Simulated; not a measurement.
# Bi4Sm2Au2, r2SCAN: a self-consistent calculation at fixed positions

Program: an electronic-structure code (development build), plane waves with its own PAW datasets. The cell is a known structure type with other elements put in, at an estimated volume. It was generated, and needn't be a real material.

## Input

Lengths are in Å, energies in eV and positions fractional. Keys for the starting density, mixing and convergence are left out.

```yaml
crystal:
  lattice:
    - [4.64762642, 0.0, 0.0]
    - [0.0, 4.64762642, 0.0]
    - [0.0, 0.0, 9.97946706]
  atoms:
    - { symbol: Bi, position: [0.25, 0.25, 0.8189] }
    - { symbol: Bi, position: [0.75, 0.75, 0.1811] }
    - { symbol: Sm, position: [0.75, 0.75, 0.7615] }
    - { symbol: Sm, position: [0.25, 0.25, 0.2385] }
    - { symbol: Bi, position: [0.75, 0.25, 0.5] }
    - { symbol: Bi, position: [0.25, 0.75, 0.5] }
    - { symbol: Au, position: [0.75, 0.25, 0.0] }
    - { symbol: Au, position: [0.25, 0.75, 0.0] }
kpoints:
  mp_grid: { grid: [4, 4, 2], shift: [0.5, 0.5, 0.5] }
magnetization:
  spin_polarized: false
scf:
  occupations: { method: fermi_dirac }
  lower_state_search: standard
hamiltonian:
  pseudopotentials: { kind: paw }
  xc: r2scan
basis:
  ecutwfc: 500
```

## Result

- Free energy: -92482.6868 eV per cell, -11560.3359 eV per atom (its zero depends on the PAW datasets)
- Energy extrapolated to zero smearing: -92482.5595 eV per cell
- Valence electrons: 130
- k-points at the start of the run: 16 (the crystal's symmetry wasn't imposed)
- Spin: not polarised

Electrons near each atom are the smooth valence density's integral over a sphere (radii in Å: Bi 1.40, Sm 1.40, Au 1.40). The spheres may overlap, only waves up to 11 Å⁻¹ are summed, and the values aren't ionic charges.

| Atom | Electrons |
|---|---|
| Bi 1 | 12.93 |
| Bi 2 | 12.93 |
| Sm 3 | 13.66 |
| Sm 4 | 13.66 |
| Bi 5 | 12.87 |
| Bi 6 | 12.86 |
| Au 7 | 17.88 |
| Au 8 | 17.88 |

Long-wave Fourier components of the smooth valence density, as its integral over the cell times exp(-iG·r), in electrons:

| h k l | d, Å | Re | Im |
|---|---|---|---|
| 0 0 1 | 9.979 | 22.1 | 0.00 |
| 0 0 2 | 4.990 | 15.4 | 0.00 |
| 0 1 1 | 4.213 | -3.25 | 0.00 |
| 0 1 -1 | 4.213 | 3.25 | 0.00 |
| 1 0 1 | 4.213 | -3.25 | 0.00 |
| 1 0 -1 | 4.213 | 3.25 | 0.00 |
| 0 1 2 | 3.401 | 10.8 | 0.00 |
| 0 1 -2 | 3.401 | -10.8 | 0.00 |
| 1 0 2 | 3.401 | 10.8 | 0.00 |
| 1 0 -2 | 3.401 | -10.8 | 0.00 |
| 0 0 3 | 3.326 | -13.0 | 0.00 |
| 1 1 0 | 3.286 | 6.66 | 0.00 |
| 1 -1 0 | 3.286 | -6.66 | 0.00 |
| 1 1 1 | 3.122 | -0.37 | 0.00 |

This state isn't known to be the ground state.
